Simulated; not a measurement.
# Cl6Rb2Se, revPBE: a self-consistent calculation at fixed positions

Program: an electronic-structure code (development build), plane waves with its own PAW datasets. The cell is a crystal's, with a point defect. It was generated, and needn't be a real material.

## Input

Lengths are in Å, energies in eV and positions fractional. Keys for the starting density, mixing and convergence are left out.

```yaml
crystal:
  lattice:
    - [-0.019713, 4.753033, 5.11942]
    - [4.696658, 0.106753, 4.992954]
    - [5.033367, 4.963277, -0.229956]
  atoms:
    - { symbol: Cl, position: [0.006687, 0.995986, 0.001458] }
    - { symbol: Rb, position: [0.26064, 0.253824, 0.251727] }
    - { symbol: Rb, position: [0.742886, 0.748513, 0.751324] }
    - { symbol: Cl, position: [0.764457, 0.231498, 0.244214] }
    - { symbol: Cl, position: [0.243139, 0.759779, 0.235134] }
    - { symbol: Cl, position: [0.240161, 0.763915, 0.761676] }
    - { symbol: Cl, position: [0.760148, 0.239016, 0.760763] }
    - { symbol: Cl, position: [0.234816, 0.237363, 0.765955] }
    - { symbol: Se, position: [0.76528, 0.760604, 0.234415] }
kpoints:
  mp_grid: { grid: [3, 4, 3], shift: [0.0, 0.5, 0.0] }
magnetization:
  spin_polarized: false
scf:
  occupations: { method: fermi_dirac }
  lower_state_search: "off"
hamiltonian:
  pseudopotentials: { kind: paw }
  xc: revpbe
basis:
  ecutwfc: 420
```

## Result

- Free energy: -18514.1637 eV per cell, -2057.1293 eV per atom (its zero depends on the PAW datasets)
- Energy extrapolated to zero smearing: -18514.0969 eV per cell
- Valence electrons: 76
- k-points at the start of the run: 18
- Spin: not polarised

Electrons near each atom are the smooth valence density's integral over a sphere (radii in Å: Cl 1.28, Rb 1.40, Se 1.40). The spheres may overlap, only waves up to 11 Å⁻¹ are summed, and the values aren't ionic charges.

| Atom | Electrons |
|---|---|
| Cl 1 | 6.19 |
| Rb 2 | 7.48 |
| Rb 3 | 7.47 |
| Cl 4 | 6.14 |
| Cl 5 | 6.16 |
| Cl 6 | 6.14 |
| Cl 7 | 6.14 |
| Cl 8 | 6.20 |
| Se 9 | 14.79 |

Long-wave Fourier components of the smooth valence density, as the integral over the cell of the density times exp(-iG·r), in electrons:

| h k l | d, Å | Re | Im |
|---|---|---|---|
| 0 0 1 | 6.006 | 9.25 | -8.35 |
| 1 0 0 | 5.663 | 8.16 | 8.06 |
| 1 1 1 | 5.661 | 9.61 | 8.13 |
| 0 1 0 | 5.482 | 8.50 | 8.38 |
| 1 1 0 | 5.161 | -5.07 | 1.39 |
| 0 1 1 | 4.858 | 11.4 | 0.83 |
| 1 0 1 | 4.796 | 11.3 | -0.38 |
| 1 0 -1 | 3.668 | -1.98 | 1.14 |
| 0 1 -1 | 3.544 | -2.12 | 1.75 |
| 1 1 2 | 3.529 | 13.2 | -0.08 |
| 2 1 1 | 3.483 | -2.31 | 0.34 |
| 1 2 1 | 3.420 | -2.32 | 0.72 |
| 1 -1 0 | 3.308 | 12.7 | -0.22 |
| 1 1 -1 | 3.173 | -0.20 | -7.32 |

This state isn't known to be the ground state.
